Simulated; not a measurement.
# B8C16N8, a composed functional: a self-consistent calculation at fixed positions

Program: an electronic-structure code (development build), plane waves with its own PAW datasets. The cell is a crystal's, with a point defect. It was generated, and needn't be a real material.

## Input

Lengths are in Å, energies in eV and positions fractional. Keys for the starting density, mixing and convergence are left out.

```yaml
crystal:
  lattice:
    - [5.014916, -0.012037, 0.040727]
    - [-0.011915, 5.005894, 0.026877]
    - [0.05779, 0.038527, 7.105622]
  atoms:
    - { symbol: B, position: [0.294023, 0.486249, 0.062131] }
    - { symbol: C, position: [0.262435, 0.495807, 0.550636] }
    - { symbol: B, position: [0.226219, 0.993237, 0.075416] }
    - { symbol: B, position: [0.209924, 0.981593, 0.564933] }
    - { symbol: B, position: [0.771579, 0.031116, 0.035401] }
    - { symbol: B, position: [0.732514, 0.007343, 0.512362] }
    - { symbol: B, position: [0.769039, 0.526531, 0.059978] }
    - { symbol: B, position: [0.781429, 0.535878, 0.535106] }
    - { symbol: C, position: [0.006179, 0.982439, 0.423871] }
    - { symbol: C, position: [0.013304, 0.011469, 0.920792] }
    - { symbol: C, position: [0.998083, 0.512475, 0.447852] }
    - { symbol: C, position: [0.992787, 0.500784, 0.93424] }
    - { symbol: B, position: [0.500664, 0.488398, 0.413152] }
    - { symbol: C, position: [0.513743, 0.490867, 0.941252] }
    - { symbol: C, position: [0.471457, 0.994226, 0.418851] }
    - { symbol: C, position: [0.526365, 0.970037, 0.918228] }
    - { symbol: C, position: [0.985628, 0.247327, 0.334927] }
    - { symbol: C, position: [0.031317, 0.277683, 0.814076] }
    - { symbol: C, position: [0.988067, 0.784391, 0.313384] }
    - { symbol: C, position: [0.981934, 0.763849, 0.804148] }
    - { symbol: C, position: [0.471448, 0.73839, 0.320892] }
    - { symbol: C, position: [0.472564, 0.774924, 0.808545] }
    - { symbol: C, position: [0.496818, 0.224471, 0.324316] }
    - { symbol: C, position: [0.519561, 0.23145, 0.842387] }
    - { symbol: "N", position: [0.243494, 0.251919, 0.195584] }
    - { symbol: "N", position: [0.254983, 0.242559, 0.669099] }
    - { symbol: "N", position: [0.257694, 0.756823, 0.204271] }
    - { symbol: "N", position: [0.231179, 0.774414, 0.697657] }
    - { symbol: "N", position: [0.740985, 0.741823, 0.186602] }
    - { symbol: "N", position: [0.785434, 0.754957, 0.665817] }
    - { symbol: "N", position: [0.779198, 0.22108, 0.192505] }
    - { symbol: "N", position: [0.726535, 0.279897, 0.711936] }
kpoints:
  mp_grid: { grid: [4, 4, 3], shift: [0.0, 0.0, 0.0] }
magnetization:
  spin_polarized: false
scf:
  occupations: { method: fermi_dirac }
  lower_state_search: "off"
hamiltonian:
  pseudopotentials: { kind: paw }
  xc: { exchange: { rpbe: 0.23, b88: 0.77 }, correlation: lyp }
basis:
  ecutwfc: 420
```

## Result

- Free energy: -8341.6548 eV per cell, -260.6767 eV per atom (its zero depends on the PAW datasets)
- Energy extrapolated to zero smearing: -8341.6541 eV per cell
- Valence electrons: 128
- k-points at the start of the run: 26
- Spin: not polarised

Electrons near each atom are the smooth valence density's integral over a sphere (radii in Å: B 1.15, C 1.06, N 1.02). The spheres may overlap, only waves up to 11 Å⁻¹ are summed, and the values aren't ionic charges.

| Atom | Electrons |
|---|---|
| B 1 | 4.31 |
| C 2 | 4.47 |
| B 3 | 4.20 |
| B 4 | 4.95 |
| B 5 | 4.50 |
| B 6 | 3.99 |
| B 7 | 4.66 |
| B 8 | 4.90 |
| C 9 | 5.52 |
| C 10 | 4.96 |
| C 11 | 5.01 |
| C 12 | 4.84 |
| B 13 | 4.85 |
| C 14 | 4.85 |
| C 15 | 5.23 |
| C 16 | 5.21 |
| C 17 | 4.72 |
| C 18 | 4.65 |
| C 19 | 4.92 |
| C 20 | 4.99 |
| C 21 | 5.09 |
| C 22 | 4.73 |
| C 23 | 4.83 |
| C 24 | 4.88 |
| N 25 | 5.46 |
| N 26 | 5.40 |
| N 27 | 5.69 |
| N 28 | 5.67 |
| N 29 | 5.42 |
| N 30 | 5.53 |
| N 31 | 5.45 |
| N 32 | 5.30 |

Long-wave Fourier components of the smooth valence density, as the integral over the cell of the density times exp(-iG·r), in electrons:

| h k l | d, Å | Re | Im |
|---|---|---|---|
| 0 0 1 | 7.105 | -1.69 | -0.76 |
| 1 0 0 | 5.014 | 2.89 | -1.31 |
| 0 1 0 | 5.006 | 2.34 | 1.26 |
| 1 0 1 | 4.129 | -2.01 | 3.45 |
| 0 1 1 | 4.113 | -0.25 | -2.99 |
| 0 1 -1 | 4.071 | -0.24 | -0.41 |
| 1 0 -1 | 4.066 | -1.85 | 1.77 |
| 0 0 2 | 3.552 | -9.39 | 4.50 |
| 1 -1 0 | 3.551 | -0.06 | -1.71 |
| 1 1 0 | 3.534 | -0.21 | 0.17 |
| 1 1 1 | 3.188 | 0.92 | -2.57 |
| 1 -1 1 | 3.182 | 2.90 | 0.27 |
| 1 -1 -1 | 3.172 | -3.09 | 2.92 |
| 1 1 -1 | 3.140 | 3.10 | -0.31 |

This state isn't known to be the ground state.
